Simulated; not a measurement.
# N5Cs2Ge2, a composed functional: a self-consistent calculation at fixed positions

Program: an electronic-structure code (development build), plane waves with its own PAW datasets. The cell is a crystal's, with a point defect. It was generated, and needn't be a real material.

## Input

Lengths are in Å, energies in eV and positions fractional. Keys for the starting density, mixing and convergence are left out.

```yaml
crystal:
  lattice:
    - [3.090807, 5.529219, 0.090015]
    - [-3.285779, 1.999618, 2.872534]
    - [3.19954, -1.817894, 5.519178]
  atoms:
    - { symbol: "N", position: [0.995308, 0.994529, 0.5173] }
    - { symbol: "N", position: [0.497531, 0.013719, 0.987856] }
    - { symbol: "N", position: [0.756574, 0.505466, 0.756845] }
    - { symbol: "N", position: [0.249195, 0.497061, 0.759707] }
    - { symbol: "N", position: [0.744127, 0.508159, 0.25434] }
    - { symbol: Cs, position: [0.002581, 0.01381, 0.007766] }
    - { symbol: Cs, position: [0.508858, 0.013431, 0.499695] }
    - { symbol: Ge, position: [0.005649, 0.527144, 0.536205] }
    - { symbol: Ge, position: [0.499791, 0.53814, 0.039209] }
kpoints:
  mp_grid: { grid: [3, 4, 3], shift: [0.0, 0.0, 0.0] }
magnetization:
  spin_polarized: false
scf:
  occupations: { method: cold, width: 0.0203 }
  lower_state_search: "off"
hamiltonian:
  pseudopotentials: { kind: paw }
  xc: { exchange: { slater: 0.37, pbe: 0.63 }, correlation: vwn5 }
basis:
  ecutwfc: 420
```

## Result

- Free energy: -21783.8647 eV per cell, -2420.4294 eV per atom (its zero depends on the PAW datasets)
- Energy extrapolated to zero smearing: -21783.8645 eV per cell
- Valence electrons: 71
- k-points at the start of the run: 19
- Spin: not polarised

Electrons near each atom are the smooth valence density's integral over a sphere (radii in Å: N 1.02, Cs 1.40, Ge 1.40). The spheres may overlap, only waves up to 11 Å⁻¹ are summed, and the values aren't ionic charges.

| Atom | Electrons |
|---|---|
| N 1 | 4.33 |
| N 2 | 4.32 |
| N 3 | 4.35 |
| N 4 | 4.36 |
| N 5 | 4.39 |
| Cs 6 | 6.70 |
| Cs 7 | 6.70 |
| Ge 8 | 12.62 |
| Ge 9 | 12.50 |

Long-wave Fourier components of the smooth valence density, as its integral over the cell times exp(-iG·r), in electrons:

| h k l | d, Å | Re | Im |
|---|---|---|---|
| 0 0 1 | 6.624 | 0.31 | 5.00 |
| 1 0 0 | 6.330 | 0.04 | 4.58 |
| 0 1 0 | 4.790 | -15.7 | 3.82 |
| 1 0 1 | 4.590 | -15.4 | 5.20 |
| 1 0 -1 | 4.563 | -24.3 | -5.98 |
| 0 1 1 | 3.984 | 0.23 | -3.16 |
| 1 1 0 | 3.891 | -0.51 | -3.65 |
| 0 1 -1 | 3.787 | -0.45 | 3.47 |
| 1 -1 0 | 3.752 | 0.18 | -3.08 |
| 1 1 1 | 3.426 | 14.6 | -10.1 |
| 1 -1 -1 | 3.320 | 21.9 | 8.81 |
| 0 0 2 | 3.312 | 21.4 | -8.81 |
| 1 1 -1 | 3.288 | 23.6 | -0.02 |
| 1 -1 1 | 3.213 | 15.9 | -1.14 |

This state isn't known to be the ground state.
